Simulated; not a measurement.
# Au2SrSi2, PBE: a self-consistent calculation at fixed positions

Program: an electronic-structure code (development build), plane waves with its own PAW datasets. The cell is strained, with displaced atoms. It was generated, and needn't be a real material.

## Input

Lengths are in Å, energies in eV and positions fractional. Keys for the starting density, mixing and convergence are left out.

```yaml
crystal:
  lattice:
    - [-0.063329, 4.434697, -0.067536]
    - [4.19438, -0.063329, 0.119522]
    - [1.926858, 2.264038, -4.88021]
  atoms:
    - { symbol: Au, position: [0.782728, 0.231777, 0.484989] }
    - { symbol: Au, position: [0.252777, 0.759607, 0.518317] }
    - { symbol: Sr, position: [0.017171, 0.002636, 0.981925] }
    - { symbol: Si, position: [0.374892, 0.427798, 0.280721] }
    - { symbol: Si, position: [0.626409, 0.622369, 0.719143] }
kpoints:
  mp_grid: { grid: [5, 5, 4], shift: [0.0, 0.5, 0.0] }
magnetization:
  spin_polarized: false
scf:
  occupations: { method: fermi_dirac }
  lower_state_search: "off"
hamiltonian:
  pseudopotentials: { kind: paw }
  xc: pbe
basis:
  ecutwfc: 420
```

## Result

- Free energy: -31115.1754 eV per cell, -6223.0351 eV per atom (its zero depends on the PAW datasets)
- Energy extrapolated to zero smearing: -31115.1443 eV per cell
- Valence electrons: 56
- k-points at the start of the run: 51
- Spin: not polarised

Electrons near each atom are the smooth valence density's integral over a sphere (radii in Å: Au 1.40, Sr 1.40, Si 1.40). The spheres may overlap, only waves up to 11 Å⁻¹ are summed, and the values aren't ionic charges.

| Atom | Electrons |
|---|---|
| Au 1 | 18.25 |
| Au 2 | 18.34 |
| Sr 3 | 8.17 |
| Si 4 | 3.89 |
| Si 5 | 3.78 |

Long-wave Fourier components of the smooth valence density, as its integral over the cell times exp(-iG·r), in electrons:

| h k l | d, Å | Re | Im |
|---|---|---|---|
| 0 0 1 | 4.899 | -24.9 | 1.13 |
| 1 0 1 | 4.084 | 4.32 | 0.00 |
| 1 0 0 | 3.993 | 6.03 | -0.95 |
| 0 1 0 | 3.932 | 5.44 | 0.45 |
| 0 1 1 | 3.775 | -0.85 | 0.72 |
| 1 -1 0 | 3.087 | -16.3 | 3.23 |
| 1 1 1 | 3.002 | -16.6 | 1.82 |
| 1 -1 1 | 2.688 | 24.7 | -3.07 |
| 1 0 2 | 2.667 | 2.86 | 0.78 |
| 0 1 -1 | 2.648 | 5.22 | -0.65 |
| 1 0 -1 | 2.592 | 0.76 | -0.42 |
| 1 1 0 | 2.583 | 24.0 | -2.19 |
| 1 -1 -1 | 2.542 | 21.9 | -3.28 |
| 1 1 2 | 2.537 | 22.2 | -1.54 |

This state isn't known to be the ground state.
